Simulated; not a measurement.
# S4Zr2, PBE: a self-consistent calculation at fixed positions

Program: an electronic-structure code (development build), plane waves with its own PAW datasets. The system is an isolated atom, molecule or cluster in a periodic box.

## Input

Lengths are in Å, energies in eV and positions fractional. Keys for the starting density, mixing and convergence are left out.

```yaml
crystal:
  lattice:
    - [14.497123, 0.0, 0.0]
    - [0.0, 18.07648, 0.0]
    - [0.0, 0.0, 14.356967]
  atoms:
    - { symbol: S, position: [0.416191952, 0.493273906, 0.476572394] }
    - { symbol: Zr, position: [0.533560707, 0.386118465, 0.468528941] }
    - { symbol: Zr, position: [0.501446384, 0.592265242, 0.387056356] }
    - { symbol: S, position: [0.433837576, 0.307413558, 0.560905677] }
    - { symbol: S, position: [0.616685649, 0.428016946, 0.612943644] }
    - { symbol: S, position: [0.383314351, 0.692586442, 0.410926131] }
kpoints:
  mp_grid: { grid: [1, 1, 1], shift: [0.0, 0.0, 0.0] }
magnetization:
  spin_polarized: false
scf:
  occupations: { method: fermi_dirac }
  lower_state_search: "off"
hamiltonian:
  pseudopotentials: { kind: paw }
  xc: pbe
basis:
  ecutwfc: 420
```

## Result

- Free energy: -11973.8745 eV per cell, -1995.6457 eV per atom (its zero depends on the PAW datasets)
- Energy extrapolated to zero smearing: -11973.7799 eV per cell
- Valence electrons: 48
- k-points at the start of the run: 1
- Spin: not polarised

Electrons near each atom are the smooth valence density's integral over a sphere (radii in Å: S 1.32, Zr 1.40). The spheres may overlap, only waves up to 11 Å⁻¹ are summed, and the values aren't ionic charges.

| Atom | Electrons |
|---|---|
| S 1 | 5.19 |
| Zr 2 | 9.97 |
| Zr 3 | 9.84 |
| S 4 | 5.10 |
| S 5 | 5.05 |
| S 6 | 5.05 |

Long-wave Fourier components of the smooth valence density, as its integral over the cell times exp(-iG·r), in electrons:

| h k l | d, Å | Re | Im |
|---|---|---|---|
| 0 1 0 | 18.076 | -33.7 | -4.17 |
| 1 0 0 | 14.497 | -41.6 | -3.19 |
| 0 0 1 | 14.357 | -40.6 | -7.07 |
| 1 1 0 | 11.309 | 34.0 | 4.01 |
| 1 -1 0 | 11.309 | 24.9 | -4.17 |
| 0 1 1 | 11.242 | 37.6 | 10.2 |
| 0 1 -1 | 11.242 | 19.3 | 0.05 |
| 1 0 1 | 10.201 | 31.4 | 10.3 |
| 1 0 -1 | 10.201 | 39.1 | -3.89 |
| 0 2 0 | 9.038 | 6.38 | 5.81 |
| 1 1 1 | 8.884 | -33.2 | -12.7 |
| 1 1 -1 | 8.884 | -23.8 | 1.82 |
| 1 -1 1 | 8.884 | -11.0 | 0.94 |
| 1 -1 -1 | 8.884 | -31.7 | 8.19 |

This state isn't known to be the ground state.
